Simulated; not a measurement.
# Pt12Hf4, a composed functional: a self-consistent calculation at fixed positions

Program: an electronic-structure code (development build), plane waves with its own PAW datasets. The cell matches entry 1523507 of the Crystallography Open Database, at 1.018 times its volume per atom.

## Input

Lengths are in Å, energies in eV and positions fractional. Keys for the starting density, mixing and convergence are left out.

```yaml
crystal:
  lattice:
    - [5.66949426, 0.0, 0.0]
    - [-2.83474713, 4.90992688, 0.0]
    - [0.0, 0.0, 9.26272234]
  atoms:
    - { symbol: Pt, position: [0.5, 0.0, 0.0] }
    - { symbol: Pt, position: [0.5, 0.5, 0.5] }
    - { symbol: Pt, position: [0.0, 0.5, 0.0] }
    - { symbol: Pt, position: [0.5, 0.0, 0.5] }
    - { symbol: Pt, position: [0.5, 0.5, 0.0] }
    - { symbol: Pt, position: [0.0, 0.5, 0.5] }
    - { symbol: Hf, position: [0.3333, 0.6667, 0.25] }
    - { symbol: Hf, position: [0.6666, 0.3333, 0.75] }
    - { symbol: Hf, position: [0.0, 0.0, 0.0] }
    - { symbol: Hf, position: [0.0, 0.0, 0.5] }
    - { symbol: Pt, position: [0.833, 0.666, 0.25] }
    - { symbol: Pt, position: [0.167, 0.833, 0.75] }
    - { symbol: Pt, position: [0.334, 0.167, 0.25] }
    - { symbol: Pt, position: [0.167, 0.334, 0.75] }
    - { symbol: Pt, position: [0.833, 0.167, 0.25] }
    - { symbol: Pt, position: [0.666, 0.833, 0.75] }
kpoints:
  mp_grid: { grid: [4, 4, 2], shift: [0.0, 0.0, 0.5] }
magnetization:
  spin_polarized: false
scf:
  occupations: { method: fermi_dirac, width: 0.0326 }
  lower_state_search: "off"
hamiltonian:
  pseudopotentials: { kind: paw }
  xc: { exchange: { pbe: 0.29, rpw86: 0.71 }, correlation: vwn5 }
basis:
  ecutwfc: 420
```

## Result

- Free energy: -215488.9430 eV per cell, -13468.0589 eV per atom (its zero depends on the PAW datasets)
- Energy extrapolated to zero smearing: -215488.9337 eV per cell
- Valence electrons: 320
- k-points at the start of the run: 7
- Spin: not polarised

Electrons near each atom are the smooth valence density's integral over a sphere (radii in Å: Pt 1.40, Hf 1.40). The spheres may overlap, only waves up to 11 Å⁻¹ are summed, and the values aren't ionic charges.

| Atom | Electrons |
|---|---|
| Pt 1 | 17.20 |
| Pt 2 | 17.20 |
| Pt 3 | 17.20 |
| Pt 4 | 17.20 |
| Pt 5 | 17.20 |
| Pt 6 | 17.20 |
| Hf 7 | 24.09 |
| Hf 8 | 24.09 |
| Hf 9 | 24.10 |
| Hf 10 | 24.10 |
| Pt 11 | 17.19 |
| Pt 12 | 17.19 |
| Pt 13 | 17.19 |
| Pt 14 | 17.19 |
| Pt 15 | 17.19 |
| Pt 16 | 17.19 |

Long-wave Fourier components of the smooth valence density, as its integral over the cell times exp(-iG·r), in electrons:

| h k l | d, Å | Re | Im |
|---|---|---|---|
| 0 1 0 | 4.910 | 7.00 | 0.00 |
| 1 0 0 | 4.910 | 6.98 | -0.01 |
| 1 -1 0 | 4.910 | 6.98 | -0.01 |
| 0 1 1 | 4.338 | 11.9 | 0.00 |
| 0 1 -1 | 4.338 | -11.9 | 0.00 |
| 1 0 1 | 4.338 | -11.9 | -0.01 |
| 1 0 -1 | 4.338 | 11.9 | 0.01 |
| 1 -1 1 | 4.338 | 11.9 | 0.01 |
| 1 -1 -1 | 4.338 | -11.9 | -0.01 |
| 0 1 2 | 3.369 | 20.0 | 0.00 |
| 0 1 -2 | 3.369 | 20.0 | 0.00 |
| 1 0 2 | 3.369 | 20.0 | 0.01 |
| 1 0 -2 | 3.369 | 20.0 | 0.01 |
| 1 -1 2 | 3.369 | 20.0 | 0.01 |

This state isn't known to be the ground state.
